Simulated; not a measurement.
# Ni2LaAl3, PBEsol: a self-consistent calculation at fixed positions

Program: an electronic-structure code (development build), plane waves with its own PAW datasets. The cell is a known structure type with other elements put in, at an estimated volume. It was generated, and needn't be a real material.

## Input

Lengths are in Å, energies in eV and positions fractional. Keys for the starting density, mixing and convergence are left out.

```yaml
crystal:
  lattice:
    - [5.450499, 0.0, 0.0]
    - [-2.72525, 4.720275, 0.0]
    - [0.0, 0.0, 4.182434]
  atoms:
    - { symbol: Ni, position: [0.3333, 0.6667, 0.0] }
    - { symbol: Ni, position: [0.6666, 0.3333, 0.0] }
    - { symbol: La, position: [0.0, 0.0, 0.0] }
    - { symbol: Al, position: [0.5, 0.0, 0.5] }
    - { symbol: Al, position: [0.5, 0.5, 0.5] }
    - { symbol: Al, position: [0.0, 0.5, 0.5] }
kpoints:
  mp_grid: { grid: [4, 4, 4], shift: [0.0, 0.0, 0.0] }
magnetization:
  spin_polarized: false
scf:
  occupations: { method: fermi_dirac, width: 0.06 }
  lower_state_search: "off"
hamiltonian:
  pseudopotentials: { kind: paw }
  xc: pbesol
basis:
  ecutwfc: 420
```

## Result

- Free energy: -19348.0445 eV per cell, -3224.6741 eV per atom (its zero depends on the PAW datasets)
- Energy extrapolated to zero smearing: -19348.0081 eV per cell
- Valence electrons: 56
- k-points at the start of the run: 21
- Spin: not polarised

Electrons near each atom are the smooth valence density's integral over a sphere (radii in Å: Ni 1.38, La 1.40, Al 1.40). The spheres may overlap, only waves up to 11 Å⁻¹ are summed, and the values aren't ionic charges.

| Atom | Electrons |
|---|---|
| Ni 1 | 17.61 |
| Ni 2 | 17.61 |
| La 3 | 8.25 |
| Al 4 | 2.20 |
| Al 5 | 2.20 |
| Al 6 | 2.20 |

Long-wave Fourier components of the smooth valence density, as its integral over the cell times exp(-iG·r), in electrons:

| h k l | d, Å | Re | Im |
|---|---|---|---|
| 0 1 0 | 4.720 | -10.5 | 0.00 |
| 1 0 0 | 4.720 | -10.5 | -0.01 |
| 1 -1 0 | 4.720 | -10.5 | -0.01 |
| 0 0 1 | 4.182 | 33.4 | 0.00 |
| 0 1 1 | 3.130 | -9.00 | 0.00 |
| 0 1 -1 | 3.130 | -9.00 | 0.00 |
| 1 0 1 | 3.130 | -9.01 | 0.00 |
| 1 0 -1 | 3.130 | -9.01 | 0.00 |
| 1 -1 1 | 3.130 | -9.01 | 0.00 |
| 1 -1 -1 | 3.130 | -9.01 | 0.00 |
| 1 1 0 | 2.725 | 28.9 | 0.01 |
| 1 -2 0 | 2.725 | 28.9 | 0.01 |
| 2 -1 0 | 2.725 | 28.9 | 0.02 |
| 0 2 0 | 2.360 | -9.37 | 0.00 |

This state isn't known to be the ground state.
